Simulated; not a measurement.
# Bi2O8PbNb2Rh, PBE: a self-consistent calculation at fixed positions

Program: an electronic-structure code (development build), plane waves with its own PAW datasets. The cell is a crystal's, with a point defect. It was generated, and needn't be a real material.

## Input

Lengths are in Å, energies in eV and positions fractional. Keys for the starting density, mixing and convergence are left out.

```yaml
crystal:
  lattice:
    - [-2.693062, 2.73573, 0.009121]
    - [2.607924, -0.042654, 12.657309]
    - [2.705701, 2.748344, -0.030228]
  atoms:
    - { symbol: Bi, position: [0.203261, 0.406434, 0.807076] }
    - { symbol: Bi, position: [0.80405, 0.595428, 0.197863] }
    - { symbol: O, position: [0.247106, 0.502316, 0.255058] }
    - { symbol: O, position: [0.497572, 0.000336, 0.485969] }
    - { symbol: Pb, position: [0.993526, 0.998895, 0.998023] }
    - { symbol: O, position: [0.082947, 0.172789, 0.41737] }
    - { symbol: O, position: [0.419156, 0.826582, 0.089368] }
    - { symbol: Nb, position: [0.414707, 0.826186, 0.589184] }
    - { symbol: Nb, position: [0.589668, 0.178052, 0.403296] }
    - { symbol: O, position: [0.312686, 0.644334, 0.684375] }
    - { symbol: O, position: [0.673659, 0.355027, 0.319967] }
    - { symbol: O, position: [0.910703, 0.822683, 0.591512] }
    - { symbol: O, position: [0.588266, 0.178352, 0.91103] }
    - { symbol: Rh, position: [0.760378, 0.499962, 0.758757] }
kpoints:
  mp_grid: { grid: [5, 2, 5], shift: [0.5, 0.5, 0.0] }
magnetization:
  spin_polarized: false
scf:
  occupations: { method: fermi_dirac }
  lower_state_search: "off"
hamiltonian:
  pseudopotentials: { kind: paw }
  xc: pbe
basis:
  ecutwfc: 420
```

## Result

- Free energy: -56741.2014 eV per cell, -4052.9430 eV per atom (its zero depends on the PAW datasets)
- Energy extrapolated to zero smearing: -56741.1349 eV per cell
- Valence electrons: 135
- k-points at the start of the run: 25
- Spin: not polarised

Electrons near each atom are the smooth valence density's integral over a sphere (radii in Å: Bi 1.40, O 0.95, Pb 1.40, Nb 1.40, Rh 1.40). The spheres may overlap, only waves up to 11 Å⁻¹ are summed, and the values aren't ionic charges.

| Atom | Electrons |
|---|---|
| Bi 1 | 13.30 |
| Bi 2 | 13.27 |
| O 3 | 5.71 |
| O 4 | 5.62 |
| Pb 5 | 11.76 |
| O 6 | 5.81 |
| O 7 | 5.79 |
| Nb 8 | 12.07 |
| Nb 9 | 12.07 |
| O 10 | 5.51 |
| O 11 | 5.52 |
| O 12 | 5.80 |
| O 13 | 5.79 |
| Rh 14 | 17.51 |

Long-wave Fourier components of the smooth valence density, as its integral over the cell times exp(-iG·r), in electrons:

| h k l | d, Å | Re | Im |
|---|---|---|---|
| 0 1 0 | 12.676 | -12.4 | 0.14 |
| 0 2 0 | 6.338 | 18.5 | 0.22 |
| 0 3 0 | 4.225 | -27.7 | 1.10 |
| 0 0 1 | 3.821 | -6.86 | 7.28 |
| 0 1 1 | 3.803 | -10.5 | -8.22 |
| 1 0 0 | 3.798 | -7.40 | 8.26 |
| 1 -1 0 | 3.792 | -10.2 | -7.65 |
| 0 1 -1 | 3.529 | -0.47 | 7.69 |
| 1 1 0 | 3.501 | -0.75 | -6.19 |
| 1 -2 0 | 3.488 | 1.93 | 7.95 |
| 0 2 1 | 3.487 | 0.93 | 7.38 |
| 0 4 0 | 3.169 | -1.38 | 0.37 |
| 0 2 -1 | 3.093 | 25.6 | -6.11 |
| 1 2 0 | 3.068 | 25.3 | 4.58 |

This state isn't known to be the ground state.
